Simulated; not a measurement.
# Si2CoRuEr, a composed functional: a self-consistent calculation at fixed positions

Program: an electronic-structure code (development build), plane waves with its own PAW datasets. The cell is a crystal's, with a point defect. It was generated, and needn't be a real material.

## Input

Lengths are in Å, energies in eV and positions fractional. Keys for the starting density, mixing and convergence are left out.

```yaml
crystal:
  lattice:
    - [-0.030856, 4.002185, 0.004155]
    - [4.159915, -0.030856, -0.036449]
    - [2.10895, 1.980601, -5.004563]
  atoms:
    - { symbol: Si, position: [0.362538, 0.376764, 0.248713] }
    - { symbol: Si, position: [0.623061, 0.602898, 0.753405] }
    - { symbol: Co, position: [0.771191, 0.258808, 0.487684] }
    - { symbol: Ru, position: [0.26308, 0.774649, 0.486038] }
    - { symbol: Er, position: [0.99057, 0.007097, 0.006705] }
kpoints:
  mp_grid: { grid: [5, 5, 4], shift: [0.0, 0.0, 0.0] }
magnetization:
  spin_polarized: false
scf:
  occupations: { method: cold, width: 0.0423 }
hamiltonian:
  pseudopotentials: { kind: paw }
  xc: { exchange: r2scan, correlation: pbesol }
basis:
  ecutwfc: 500
```

## Result

- Free energy: -24427.6558 eV per cell, -4885.5312 eV per atom (its zero depends on the PAW datasets)
- Energy extrapolated to zero smearing: -24427.6543 eV per cell
- Valence electrons: 63
- k-points at the start of the run: 51
- Spin: not polarised

Electrons near each atom are the smooth valence density's integral over a sphere (radii in Å: Si 1.40, Co 1.39, Ru 1.40, Er 1.40). The spheres may overlap, only waves up to 11 Å⁻¹ are summed, and the values aren't ionic charges.

| Atom | Electrons |
|---|---|
| Si 1 | 3.90 |
| Si 2 | 3.72 |
| Co 3 | 16.85 |
| Ru 4 | 15.38 |
| Er 5 | 19.93 |

Long-wave Fourier components of the smooth valence density, as its integral over the cell times exp(-iG·r), in electrons:

| h k l | d, Å | Re | Im |
|---|---|---|---|
| 0 0 1 | 4.988 | -9.87 | -3.13 |
| 0 1 1 | 3.863 | 13.0 | 0.80 |
| 0 1 0 | 3.815 | 14.8 | -3.45 |
| 1 0 0 | 3.716 | 14.9 | 3.23 |
| 1 0 1 | 3.712 | 12.9 | -2.25 |
| 1 -1 0 | 2.906 | -5.69 | 1.73 |
| 1 1 1 | 2.862 | -5.50 | 2.61 |
| 0 1 2 | 2.620 | 15.1 | -4.89 |
| 0 1 -1 | 2.575 | 13.4 | 3.51 |
| 1 0 -1 | 2.560 | 12.7 | -1.85 |
| 1 0 2 | 2.555 | 14.2 | 3.10 |
| 1 -1 -1 | 2.526 | 31.9 | -0.03 |
| 1 -1 1 | 2.496 | 32.0 | 2.05 |
| 1 1 2 | 2.494 | 31.9 | -1.78 |

This state isn't known to be the ground state.
